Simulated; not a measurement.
# Ca2Cu2F8, RPBE: a self-consistent calculation at fixed positions

Program: an electronic-structure code (development build), plane waves with its own PAW datasets. The cell is strained, with displaced atoms. It was generated, and needn't be a real material.

## Input

Lengths are in Å, energies in eV and positions fractional. Keys for the starting density, mixing and convergence are left out.

```yaml
crystal:
  lattice:
    - [0.031047, 5.286423, -0.114813]
    - [5.275145, 0.031047, 0.053205]
    - [2.602038, 2.768914, -5.22097]
  atoms:
    - { symbol: Ca, position: [0.2519, 0.259798, 0.502789] }
    - { symbol: Ca, position: [0.744802, 0.75241, 0.495846] }
    - { symbol: Cu, position: [0.479536, 0.005561, 0.012806] }
    - { symbol: Cu, position: [0.009861, 0.49551, 0.997291] }
    - { symbol: F, position: [0.812466, 0.310741, 0.753147] }
    - { symbol: F, position: [0.305582, 0.452778, 0.744368] }
    - { symbol: F, position: [0.449186, 0.96789, 0.738406] }
    - { symbol: F, position: [0.950866, 0.801797, 0.743388] }
    - { symbol: F, position: [0.714126, 0.551656, 0.252185] }
    - { symbol: F, position: [0.179953, 0.691555, 0.27061] }
    - { symbol: F, position: [0.03888, 0.190712, 0.253928] }
    - { symbol: F, position: [0.556772, 0.047389, 0.254252] }
kpoints:
  mp_grid: { grid: [4, 4, 4], shift: [0.0, 0.5, 0.5] }
magnetization:
  spin_polarized: false
scf:
  occupations: { method: fermi_dirac }
  lower_state_search: "off"
hamiltonian:
  pseudopotentials: { kind: paw }
  xc: rpbe
basis:
  ecutwfc: 420
```

## Result

- Free energy: -23395.5222 eV per cell, -1949.6268 eV per atom (its zero depends on the PAW datasets)
- Energy extrapolated to zero smearing: -23395.3975 eV per cell
- Valence electrons: 114
- k-points at the start of the run: 32
- Spin: not polarised

Electrons near each atom are the smooth valence density's integral over a sphere (radii in Å: Ca 1.40, Cu 1.40, F 0.96). The spheres may overlap, only waves up to 11 Å⁻¹ are summed, and the values aren't ionic charges.

| Atom | Electrons |
|---|---|
| Ca 1 | 8.59 |
| Ca 2 | 8.66 |
| Cu 3 | 19.00 |
| Cu 4 | 19.49 |
| F 5 | 6.74 |
| F 6 | 6.79 |
| F 7 | 6.74 |
| F 8 | 6.73 |
| F 9 | 6.77 |
| F 10 | 6.76 |
| F 11 | 6.75 |
| F 12 | 6.75 |

Long-wave Fourier components of the smooth valence density, as its integral over the cell times exp(-iG·r), in electrons:

| h k l | d, Å | Re | Im |
|---|---|---|---|
| 0 0 1 | 5.186 | 16.1 | -1.08 |
| 1 0 1 | 4.791 | 1.96 | -1.69 |
| 0 1 0 | 4.740 | -0.39 | -1.30 |
| 0 1 1 | 4.663 | 0.97 | -3.98 |
| 1 0 0 | 4.627 | 1.57 | -2.13 |
| 1 1 1 | 3.756 | -26.9 | -1.03 |
| 1 -1 0 | 3.709 | -28.1 | -1.51 |
| 1 -1 1 | 3.083 | -39.5 | -0.17 |
| 1 1 2 | 3.065 | -39.8 | 2.13 |
| 1 1 0 | 3.019 | -41.1 | 0.25 |
| 1 -1 -1 | 2.955 | -38.9 | -2.82 |
| 1 0 2 | 2.952 | -1.84 | 0.12 |
| 0 1 -1 | 2.919 | -0.66 | -0.11 |
| 0 1 2 | 2.865 | -1.23 | -4.08 |

This state isn't known to be the ground state.
